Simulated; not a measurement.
# HoO4Bi2Cl, PBEsol +U: a self-consistent calculation at fixed positions

Program: an electronic-structure code (development build), plane waves with its own PAW datasets. The cell is a known structure type with other elements put in, at an estimated volume. It was generated, and needn't be a real material.

## Input

Lengths are in Å, energies in eV and positions fractional. Keys for the starting density, mixing and convergence are left out.

```yaml
crystal:
  lattice:
    - [3.848462, 0.0, 0.0]
    - [0.0, 3.848462, 0.0]
    - [0.0, 0.0, 8.89355]
  atoms:
    - { symbol: Ho, position: [0.0, 0.0, 0.0] }
    - { symbol: O, position: [0.5, 0.0, 0.848] }
    - { symbol: O, position: [0.0, 0.5, 0.848] }
    - { symbol: O, position: [0.5, 0.0, 0.152] }
    - { symbol: O, position: [0.0, 0.5, 0.152] }
    - { symbol: Bi, position: [0.5, 0.5, 0.7196] }
    - { symbol: Bi, position: [0.5, 0.5, 0.2804] }
    - { symbol: Cl, position: [0.0, 0.0, 0.5] }
kpoints:
  mp_grid: { grid: [5, 5, 2], shift: [0.5, 0.5, 0.5] }
magnetization:
  spin_polarized: true
scf:
  occupations: { method: fermi_dirac }
hamiltonian:
  pseudopotentials: { kind: paw }
  xc: pbesol
  hubbard:
    projectors: all-electron-ortho-atomic
    sites:
      - { species: Ho, l: f, u_eff: 4.25 }
      - { species: Cl, l: p, u_eff: 0.0 }
    v: [{ species: [Ho, Cl], l: [f, p], v: 1.41, r_cut: 5.336 }]
basis:
  ecutwfc: 420
```

## Result

- Free energy: -39001.7350 eV per cell, -4875.2169 eV per atom (its zero depends on the PAW datasets)
- Energy extrapolated to zero smearing: -39001.7350 eV per cell
- Valence electrons: 82
- k-points at the start of the run: 25 (the crystal's symmetry wasn't imposed)
- Spin: collinear
- Total spin moment of the cell: about 4.0 μB

Electrons near each atom are the smooth valence density's integral over a sphere (radii in Å: Ho 1.40, O 0.95, Bi 1.40, Cl 1.28). The spheres may overlap, only waves up to 11 Å⁻¹ are summed, and the values aren't ionic charges. The spin moments are the program's own, from other spheres that don't overlap.

| Atom | Electrons | Spin moment, μB |
|---|---|---|
| Ho 1 | 18.91 | 3.93 |
| O 2 | 5.68 | 0.00 |
| O 3 | 5.68 | 0.00 |
| O 4 | 5.68 | 0.00 |
| O 5 | 5.68 | 0.00 |
| Bi 6 | 12.74 | 0.00 |
| Bi 7 | 12.74 | 0.00 |
| Cl 8 | 6.16 | 0.00 |

Long-wave Fourier components of the smooth valence density, as its integral over the cell times exp(-iG·r), in electrons:

| h k l | d, Å | Re | Im |
|---|---|---|---|
| 0 0 1 | 8.894 | 21.5 | 0.00 |
| 0 0 2 | 4.447 | -5.20 | 0.00 |
| 0 1 0 | 3.849 | 0.83 | 0.00 |
| 1 0 0 | 3.849 | 0.83 | 0.00 |
| 0 1 1 | 3.532 | 14.2 | 0.00 |
| 0 1 -1 | 3.532 | 14.2 | 0.00 |
| 1 0 1 | 3.532 | 14.2 | 0.00 |
| 1 0 -1 | 3.532 | 14.2 | 0.00 |
| 0 0 3 | 2.965 | 1.08 | 0.00 |
| 0 1 2 | 2.910 | 30.6 | 0.00 |
| 0 1 -2 | 2.910 | 30.6 | 0.00 |
| 1 0 2 | 2.910 | 30.6 | 0.00 |
| 1 0 -2 | 2.910 | 30.6 | 0.00 |
| 1 1 0 | 2.721 | 12.7 | 0.00 |

This state isn't known to be the ground state. An open f shell has many self-consistent states, and a run often ends in a higher one.
